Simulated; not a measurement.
# Zn2Mn4O8, PBEsol +U: a self-consistent calculation at fixed positions

Program: an electronic-structure code (development build), plane waves with its own PAW datasets. The cell matches entry 9012842 of the Crystallography Open Database, at 1.000 times its volume per atom.

## Input

Lengths are in Å, energies in eV and positions fractional. Keys for the starting density, mixing and convergence are left out.

```yaml
crystal:
  lattice:
    - [-2.86126118, 2.86126118, 4.61842157]
    - [2.86126118, -2.86126118, 4.61842157]
    - [2.86126118, 2.86126118, -4.61842157]
  symmetry: { detect: false, time_reversal: true }
  atoms:
    - { symbol: Zn, position: [0.0, 0.0, 0.0] }
    - { symbol: Zn, position: [0.75, 0.25, 0.5] }
    - { symbol: Mn, position: [0.875, 0.625, 0.25], spin: 4.5 }
    - { symbol: Mn, position: [0.375, 0.625, 0.25], spin: 4.5 }
    - { symbol: Mn, position: [0.375, 0.625, 0.75], spin: 4.5 }
    - { symbol: Mn, position: [0.375, 0.125, 0.75], spin: 4.5 }
    - { symbol: O, position: [0.613, 0.386, 0.227] }
    - { symbol: O, position: [0.136, 0.409, 0.273] }
    - { symbol: O, position: [0.159, 0.386, 0.773] }
    - { symbol: O, position: [0.136, 0.863, 0.727] }
    - { symbol: O, position: [0.137, 0.864, 0.273] }
    - { symbol: O, position: [0.614, 0.387, 0.773] }
    - { symbol: O, position: [0.591, 0.864, 0.727] }
    - { symbol: O, position: [0.614, 0.841, 0.227] }
kpoints:
  mp_grid: { grid: [4, 4, 5], shift: [0.5, 0.5, 0.0] }
magnetization:
  spin_polarized: true
scf:
  occupations: { method: fermi_dirac }
  lower_state_search: standard
hamiltonian:
  pseudopotentials: { kind: paw }
  xc: pbesol
  hubbard:
    projectors: atomic
    sites: [{ species: Mn, l: d, u: 5.45, j: 0.59 }]
basis:
  ecutwfc: 420
```

## Result

- Free energy: -26515.9845 eV per cell, -1893.9989 eV per atom (its zero depends on the PAW datasets)
- Energy extrapolated to zero smearing: -26515.9827 eV per cell
- Valence electrons: 132
- k-points at the start of the run: 40
- Spin: collinear
- Total spin moment of the cell: about 0.0 μB

Electrons near each atom are the smooth valence density's integral over a sphere (radii in Å: Zn 1.40, Mn 1.40, O 0.95). The spheres may overlap, only waves up to 11 Å⁻¹ are summed, and the values aren't ionic charges. The spin moments are the program's own, from other spheres that don't overlap.

| Atom | Electrons | Spin moment, μB |
|---|---|---|
| Zn 1 | 11.60 | 0.00 |
| Zn 2 | 11.60 | 0.00 |
| Mn 3 | 15.07 | 3.36 |
| Mn 4 | 15.07 | 3.36 |
| Mn 5 | 15.07 | -3.36 |
| Mn 6 | 15.07 | -3.36 |
| O 7 | 5.72 | 0.04 |
| O 8 | 5.72 | 0.04 |
| O 9 | 5.72 | -0.04 |
| O 10 | 5.72 | -0.04 |
| O 11 | 5.72 | 0.04 |
| O 12 | 5.72 | -0.04 |
| O 13 | 5.72 | -0.04 |
| O 14 | 5.72 | 0.04 |

Long-wave Fourier components of the smooth valence density, as its integral over the cell times exp(-iG·r), in electrons:

| h k l | d, Å | Re | Im |
|---|---|---|---|
| 0 1 0 | 4.865 | -10.9 | 10.9 |
| 0 1 -1 | 4.865 | -10.9 | -10.9 |
| 1 0 0 | 4.865 | -10.9 | -10.9 |
| 1 0 -1 | 4.865 | -10.9 | 10.9 |
| 0 2 -1 | 3.043 | 17.6 | 0.00 |
| 1 1 0 | 3.043 | 17.5 | 0.00 |
| 1 1 -2 | 3.043 | 17.5 | 0.00 |
| 2 0 -1 | 3.043 | 17.6 | 0.00 |
| 1 -1 1 | 2.861 | 17.1 | 0.00 |
| 1 -1 -1 | 2.861 | 17.1 | 0.00 |
| 1 2 -2 | 2.711 | 20.8 | -20.8 |
| 1 2 -1 | 2.711 | 20.8 | 20.8 |
| 2 1 -2 | 2.711 | 20.8 | 20.8 |
| 2 1 -1 | 2.711 | 20.8 | -20.8 |

This state isn't known to be the ground state.
